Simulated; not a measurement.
# Ca2P2Ag2, r2SCAN: a self-consistent calculation at fixed positions

Program: an electronic-structure code (development build), plane waves with its own PAW datasets. The cell is a known structure type with other elements put in, at an estimated volume. It was generated, and needn't be a real material.

## Input

Lengths are in Å, energies in eV and positions fractional. Keys for the starting density, mixing and convergence are left out.

```yaml
crystal:
  lattice:
    - [2.117558, 3.667717, 0.0]
    - [-2.117558, 3.667717, 0.0]
    - [0.0, 0.0, 8.315747]
  atoms:
    - { symbol: Ca, position: [0.0, 0.0, 0.0] }
    - { symbol: Ca, position: [0.0, 0.0, 0.5] }
    - { symbol: P, position: [0.3333, 0.3334, 0.25] }
    - { symbol: P, position: [0.6666, 0.6667, 0.75] }
    - { symbol: Ag, position: [0.3333, 0.3334, 0.75] }
    - { symbol: Ag, position: [0.6666, 0.6667, 0.25] }
kpoints:
  mp_grid: { grid: [5, 5, 2], shift: [0.0, 0.0, 0.0] }
magnetization:
  spin_polarized: false
scf:
  occupations: { method: fermi_dirac }
  lower_state_search: "off"
hamiltonian:
  pseudopotentials: { kind: paw }
  xc: r2scan
basis:
  ecutwfc: 500
```

## Result

- Free energy: -20374.4600 eV per cell, -3395.7433 eV per atom (its zero depends on the PAW datasets)
- Energy extrapolated to zero smearing: -20374.4447 eV per cell
- Valence electrons: 68
- k-points at the start of the run: 18
- Spin: not polarised

Electrons near each atom are the smooth valence density's integral over a sphere (radii in Å: Ca 1.40, P 1.39, Ag 1.40). The spheres may overlap, only waves up to 11 Å⁻¹ are summed, and the values aren't ionic charges.

| Atom | Electrons |
|---|---|
| Ca 1 | 8.36 |
| Ca 2 | 8.36 |
| P 3 | 4.66 |
| P 4 | 4.66 |
| Ag 5 | 18.34 |
| Ag 6 | 18.34 |

Long-wave Fourier components of the smooth valence density, as the integral over the cell of the density times exp(-iG·r), in electrons:

| h k l | d, Å | Re | Im |
|---|---|---|---|
| 0 0 2 | 4.158 | -22.5 | 0.00 |
| 0 1 0 | 3.668 | -4.01 | 0.01 |
| 1 0 0 | 3.668 | -4.01 | -0.01 |
| 1 1 0 | 3.668 | -4.00 | 0.00 |
| 0 1 1 | 3.356 | 19.6 | -0.01 |
| 0 1 -1 | 3.356 | -19.6 | 0.01 |
| 1 0 1 | 3.356 | 19.6 | 0.01 |
| 1 0 -1 | 3.356 | -19.6 | -0.01 |
| 1 1 1 | 3.356 | -19.6 | 0.00 |
| 1 1 -1 | 3.356 | 19.6 | 0.00 |
| 0 1 2 | 2.751 | 23.6 | 0.00 |
| 0 1 -2 | 2.751 | 23.6 | 0.00 |
| 1 0 2 | 2.751 | 23.6 | 0.00 |
| 1 0 -2 | 2.751 | 23.6 | 0.00 |

This state isn't known to be the ground state.
